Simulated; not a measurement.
# Si4Ag4Gd2, PBE: a self-consistent calculation at fixed positions

Program: an electronic-structure code (development build), plane waves with its own PAW datasets. The cell matches entry 1509806 of the Crystallography Open Database, at 1.037 times its volume per atom.

## Input

Lengths are in Å, energies in eV and positions fractional. Keys for the starting density, mixing and convergence are left out.

```yaml
crystal:
  lattice:
    - [0.0, 0.0, 10.84090376]
    - [-4.20212826, 4.20212826, 0.0]
    - [2.10106413, 2.10106413, -5.42045188]
  atoms:
    - { symbol: Si, position: [0.375, 0.0, 0.0] }
    - { symbol: Si, position: [0.875, 0.5, 0.0] }
    - { symbol: Si, position: [0.125, 0.5, 0.0] }
    - { symbol: Si, position: [0.625, 0.0, 0.0] }
    - { symbol: Ag, position: [0.0, 0.75, 0.5] }
    - { symbol: Ag, position: [0.5, 0.25, 0.5] }
    - { symbol: Ag, position: [0.0, 0.25, 0.5] }
    - { symbol: Ag, position: [0.5, 0.75, 0.5] }
    - { symbol: Gd, position: [0.0, 0.0, 0.0] }
    - { symbol: Gd, position: [0.5, 0.5, 0.0] }
kpoints:
  mp_grid: { grid: [4, 3, 6], shift: [0.5, 0.5, 0.0] }
magnetization:
  spin_polarized: true
scf:
  occupations: { method: gaussian, width: 0.0208 }
hamiltonian:
  pseudopotentials: { kind: paw }
  xc: pbe
basis:
  ecutwfc: 420
```

## Result

- Free energy: -51572.9797 eV per cell, -5157.2980 eV per atom (its zero depends on the PAW datasets)
- Energy extrapolated to zero smearing: -51572.9796 eV per cell
- Valence electrons: 128
- k-points at the start of the run: 24
- Spin: collinear
- Total spin moment of the cell: about 13.8 μB

Electrons near each atom are the smooth valence density's integral over a sphere (radii in Å: Si 1.40, Ag 1.40, Gd 1.40). The spheres may overlap, only waves up to 11 Å⁻¹ are summed, and the values aren't ionic charges. The spin moments are the program's own, from other spheres that don't overlap.

| Atom | Electrons | Spin moment, μB |
|---|---|---|
| Si 1 | 3.44 | -0.03 |
| Si 2 | 3.44 | -0.03 |
| Si 3 | 3.44 | -0.03 |
| Si 4 | 3.44 | -0.03 |
| Ag 5 | 18.37 | -0.01 |
| Ag 6 | 18.37 | -0.01 |
| Ag 7 | 18.37 | -0.01 |
| Ag 8 | 18.37 | -0.01 |
| Gd 9 | 15.63 | 6.93 |
| Gd 10 | 15.63 | 6.93 |

Long-wave Fourier components of the smooth valence density, as its integral over the cell times exp(-iG·r), in electrons:

| h k l | d, Å | Re | Im |
|---|---|---|---|
| 2 0 -1 | 5.420 | -36.7 | 0.00 |
| 1 1 0 | 3.918 | 19.8 | 0.00 |
| 1 1 -1 | 3.918 | 19.8 | 0.00 |
| 1 -1 0 | 3.918 | 19.8 | 0.00 |
| 1 -1 -1 | 3.918 | 19.8 | 0.00 |
| 0 0 1 | 2.971 | -25.5 | 0.00 |
| 0 2 0 | 2.971 | -25.5 | 0.00 |
| 3 1 -2 | 2.740 | 21.3 | 0.00 |
| 3 1 -1 | 2.740 | 21.3 | 0.00 |
| 3 -1 -2 | 2.740 | 21.3 | 0.00 |
| 3 -1 -1 | 2.740 | 21.3 | 0.00 |
| 4 0 -2 | 2.710 | 62.2 | 0.00 |
| 2 0 0 | 2.606 | 63.0 | 0.00 |
| 2 0 -2 | 2.606 | 63.0 | 0.00 |

This state isn't known to be the ground state.
